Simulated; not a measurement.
# SbBa2O6Ho, r2SCAN: a self-consistent calculation at fixed positions

Program: an electronic-structure code (development build), plane waves with its own PAW datasets. The cell is a known structure type with other elements put in, at an estimated volume. It was generated, and needn't be a real material.

## Input

Lengths are in Å, energies in eV and positions fractional. Keys for the starting density, mixing and convergence are left out.

```yaml
crystal:
  lattice:
    - [0.0, 4.16022007, 4.16022007]
    - [4.16022007, 0.0, 4.16022007]
    - [4.16022007, 4.16022007, 0.0]
  atoms:
    - { symbol: Sb, position: [0.0, 0.0, 0.0] }
    - { symbol: Ba, position: [0.25, 0.25, 0.25] }
    - { symbol: Ba, position: [0.75, 0.75, 0.75] }
    - { symbol: O, position: [0.765, 0.235, 0.235] }
    - { symbol: O, position: [0.235, 0.765, 0.235] }
    - { symbol: O, position: [0.235, 0.765, 0.765] }
    - { symbol: O, position: [0.765, 0.235, 0.765] }
    - { symbol: O, position: [0.235, 0.235, 0.765] }
    - { symbol: O, position: [0.765, 0.765, 0.235] }
    - { symbol: Ho, position: [0.5, 0.5, 0.5] }
kpoints:
  mp_grid: { grid: [4, 4, 4], shift: [0.0, 0.0, 0.0] }
magnetization:
  spin_polarized: true
scf:
  occupations: { method: fermi_dirac }
hamiltonian:
  pseudopotentials: { kind: paw }
  xc: r2scan
basis:
  ecutwfc: 500
```

## Result

- Free energy: -33185.1744 eV per cell, -3318.5174 eV per atom (its zero depends on the PAW datasets)
- Energy extrapolated to zero smearing: -33185.1744 eV per cell
- Valence electrons: 92
- k-points at the start of the run: 36 (the crystal's symmetry wasn't imposed)
- Spin: collinear
- Total spin moment of the cell: about 4.0 μB

Electrons near each atom are the smooth valence density's integral over a sphere (radii in Å: Sb 1.40, Ba 1.40, O 0.95, Ho 1.40). The spheres may overlap, only waves up to 11 Å⁻¹ are summed, and the values aren't ionic charges. The spin moments are the program's own, from other spheres that don't overlap.

| Atom | Electrons | Spin moment, μB |
|---|---|---|
| Sb 1 | 14.21 | 0.00 |
| Ba 2 | 7.36 | 0.00 |
| Ba 3 | 7.36 | 0.00 |
| O 4 | 5.80 | 0.01 |
| O 5 | 5.80 | 0.01 |
| O 6 | 5.80 | 0.01 |
| O 7 | 5.80 | 0.01 |
| O 8 | 5.80 | 0.01 |
| O 9 | 5.80 | 0.01 |
| Ho 10 | 19.13 | 3.91 |

Long-wave Fourier components of the smooth valence density, as its integral over the cell times exp(-iG·r), in electrons:

| h k l | d, Å | Re | Im |
|---|---|---|---|
| 0 0 1 | 4.804 | -2.40 | 0.00 |
| 0 1 0 | 4.804 | -2.40 | 0.00 |
| 1 0 0 | 4.804 | -2.40 | 0.00 |
| 1 1 1 | 4.804 | -2.40 | 0.00 |
| 0 1 1 | 4.160 | 26.8 | 0.00 |
| 1 0 1 | 4.160 | 26.8 | 0.00 |
| 1 1 0 | 4.160 | 26.8 | 0.00 |
| 0 1 -1 | 2.942 | 19.7 | 0.00 |
| 1 0 -1 | 2.942 | 19.7 | 0.00 |
| 1 1 2 | 2.942 | 19.7 | 0.00 |
| 1 2 1 | 2.942 | 19.7 | 0.00 |
| 1 -1 0 | 2.942 | 19.7 | 0.00 |
| 2 1 1 | 2.942 | 19.7 | 0.00 |
| 0 1 2 | 2.509 | -4.97 | 0.00 |

This state isn't known to be the ground state. An open f shell has many self-consistent states, and a run often ends in a higher one.
